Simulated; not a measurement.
# F6CsBrLi2PbCd, a composed functional: a self-consistent calculation at fixed positions

Program: an electronic-structure code (development build), plane waves with its own PAW datasets. The cell is a stack of two films. It was generated, and needn't be a real material.

## Input

Lengths are in Å, energies in eV and positions fractional. Keys for the starting density, mixing and convergence are left out.

```yaml
crystal:
  lattice:
    - [5.019731, 0.007893, 0.025386]
    - [-0.287386, 5.026345, 0.002611]
    - [0.047138, 0.007646, 9.398195]
  atoms:
    - { symbol: F, position: [0.833345, 0.044696, 0.561773] }
    - { symbol: F, position: [0.579425, 0.418234, 0.01947] }
    - { symbol: F, position: [0.636862, 0.030707, 0.188755] }
    - { symbol: F, position: [0.737142, 0.490552, 0.323378] }
    - { symbol: F, position: [0.115853, 0.245017, 0.257747] }
    - { symbol: F, position: [0.056785, 0.617537, 0.107757] }
    - { symbol: Cs, position: [0.273249, 0.780846, 0.447933] }
    - { symbol: Br, position: [0.84574, 0.330403, 0.149025] }
    - { symbol: Li, position: [0.698951, 0.229737, 0.911104] }
    - { symbol: Pb, position: [0.191168, 0.218045, 0.735578] }
    - { symbol: Cd, position: [0.20141, 0.713451, 0.911724] }
    - { symbol: Li, position: [0.683808, 0.70702, 0.739659] }
kpoints:
  mp_grid: { grid: [4, 4, 2], shift: [0.5, 0.0, 0.5] }
magnetization:
  spin_polarized: false
scf:
  occupations: { method: fermi_dirac, width: 0.0176 }
  lower_state_search: "off"
hamiltonian:
  pseudopotentials: { kind: paw }
  xc: { exchange: r2scan, correlation: pbesol }
basis:
  ecutwfc: 500
```

## Result

- Free energy: -33980.4524 eV per cell, -2831.7044 eV per atom (its zero depends on the PAW datasets)
- Energy extrapolated to zero smearing: -33980.4505 eV per cell
- Valence electrons: 98
- k-points at the start of the run: 16
- Spin: not polarised

Electrons near each atom are the smooth valence density's integral over a sphere (radii in Å: F 0.96, Cs 1.40, Br 1.40, Li 1.40, Pb 1.40, Cd 1.40). The spheres may overlap, only waves up to 11 Å⁻¹ are summed, and the values aren't ionic charges.

| Atom | Electrons |
|---|---|
| F 1 | 6.67 |
| F 2 | 6.83 |
| F 3 | 6.74 |
| F 4 | 6.75 |
| F 5 | 6.77 |
| F 6 | 6.85 |
| Cs 7 | 6.69 |
| Br 8 | 7.63 |
| Li 9 | 4.51 |
| Pb 10 | 11.97 |
| Cd 11 | 18.78 |
| Li 12 | 2.34 |

Long-wave Fourier components of the smooth valence density, as its integral over the cell times exp(-iG·r), in electrons:

| h k l | d, Å | Re | Im |
|---|---|---|---|
| 0 0 1 | 9.398 | 18.2 | -2.38 |
| 0 1 0 | 5.027 | -7.12 | -1.49 |
| 1 0 0 | 5.012 | 12.9 | -10.2 |
| 0 0 2 | 4.699 | -3.77 | 3.08 |
| 1 0 1 | 4.441 | 18.8 | -7.31 |
| 0 1 1 | 4.436 | -20.2 | 13.8 |
| 0 1 -1 | 4.430 | -9.41 | 0.51 |
| 1 0 -1 | 4.404 | -18.5 | -9.70 |
| 1 -1 0 | 3.652 | -15.2 | 0.97 |
| 1 1 0 | 3.455 | 12.6 | 2.44 |
| 1 0 2 | 3.445 | 11.1 | -2.19 |
| 0 1 2 | 3.436 | -19.2 | 10.6 |
| 0 1 -2 | 3.430 | 11.2 | 27.4 |
| 1 -1 1 | 3.411 | -20.0 | -0.53 |

This state isn't known to be the ground state.
